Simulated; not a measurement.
# Se4Cm2, a composed functional: a self-consistent calculation at fixed positions

Program: an electronic-structure code (development build), plane waves with its own PAW datasets. The cell matches entry 9008340 of the Crystallography Open Database, at 1.048 times its volume per atom.

## Input

Lengths are in Å, energies in eV and positions fractional. Keys for the starting density, mixing and convergence are left out.

```yaml
crystal:
  lattice:
    - [4.161192, 0.0, 0.0]
    - [0.0, 4.161192, 0.0]
    - [0.0, 0.0, 8.502202]
  atoms:
    - { symbol: Se, position: [0.0, 0.0, 0.0] }
    - { symbol: Se, position: [0.5, 0.5, 0.0] }
    - { symbol: Se, position: [0.5, 0.0, 0.63] }
    - { symbol: Se, position: [0.0, 0.5, 0.37] }
    - { symbol: Cm, position: [0.5, 0.0, 0.27], spin: 7.0 }
    - { symbol: Cm, position: [0.0, 0.5, 0.73], spin: 7.0 }
kpoints:
  mp_grid: { grid: [3, 3, 1], shift: [0, 0, 0] }
magnetization:
  spin_polarized: true
scf:
  occupations: { method: fermi_dirac }
hamiltonian:
  pseudopotentials: { kind: paw }
  xc:
    exchange: pbe
    correlation: pbe
    exx: [{ coeff: 0.189, omega: 1.182 }, { coeff: 0.051 }]
basis:
  ecutwfc: 420
```

## Result

The hybrid ran on the mesh above. Its free energy and density were then corrected to a 4×4×2 mesh, by adding the change that a PBE run showed between the two meshes.

- Free energy: -54271.8363 eV per cell, -9045.3060 eV per atom (its zero depends on the PAW datasets)
- Valence electrons: 100
- k-points at the start of the run: 3
- Spin: collinear
- Total spin moment of the cell: about 13.9 μB

Electrons near each atom are the smooth valence density's integral over a sphere (radii in Å: Se 1.40, Cm 1.40). The spheres may overlap, only waves up to 11 Å⁻¹ are summed, and the values aren't ionic charges. The spin moments are the program's own, from other spheres that don't overlap.

| Atom | Electrons | Spin moment, μB |
|---|---|---|
| Se 1 | 14.93 | -0.09 |
| Se 2 | 14.93 | -0.09 |
| Se 3 | 15.08 | -0.03 |
| Se 4 | 15.08 | -0.03 |
| Cm 5 | 15.26 | 6.82 |
| Cm 6 | 15.26 | 6.82 |

Long-wave Fourier components of the smooth valence density, as its integral over the cell times exp(-iG·r), in electrons:

| h k l | d, Å | Re | Im |
|---|---|---|---|
| 0 0 1 | 8.502 | 5.37 | 0.00 |
| 0 0 2 | 4.251 | -0.09 | 0.00 |
| 0 1 1 | 3.738 | 0.00 | -4.81 |
| 0 1 -1 | 3.738 | 0.00 | 4.81 |
| 1 0 1 | 3.738 | 0.00 | 4.81 |
| 1 0 -1 | 3.738 | 0.00 | -4.81 |
| 0 1 2 | 2.974 | 0.00 | -17.0 |
| 0 1 -2 | 2.974 | 0.00 | 17.0 |
| 1 0 2 | 2.974 | 0.00 | 17.0 |
| 1 0 -2 | 2.974 | 0.00 | -17.0 |
| 1 1 0 | 2.942 | -18.8 | 0.00 |
| 1 -1 0 | 2.942 | -18.8 | 0.00 |
| 0 0 3 | 2.834 | 43.5 | 0.00 |
| 1 1 1 | 2.781 | 37.0 | 0.00 |

This state isn't known to be the ground state. An open f shell has many self-consistent states, and a run often ends in a higher one.
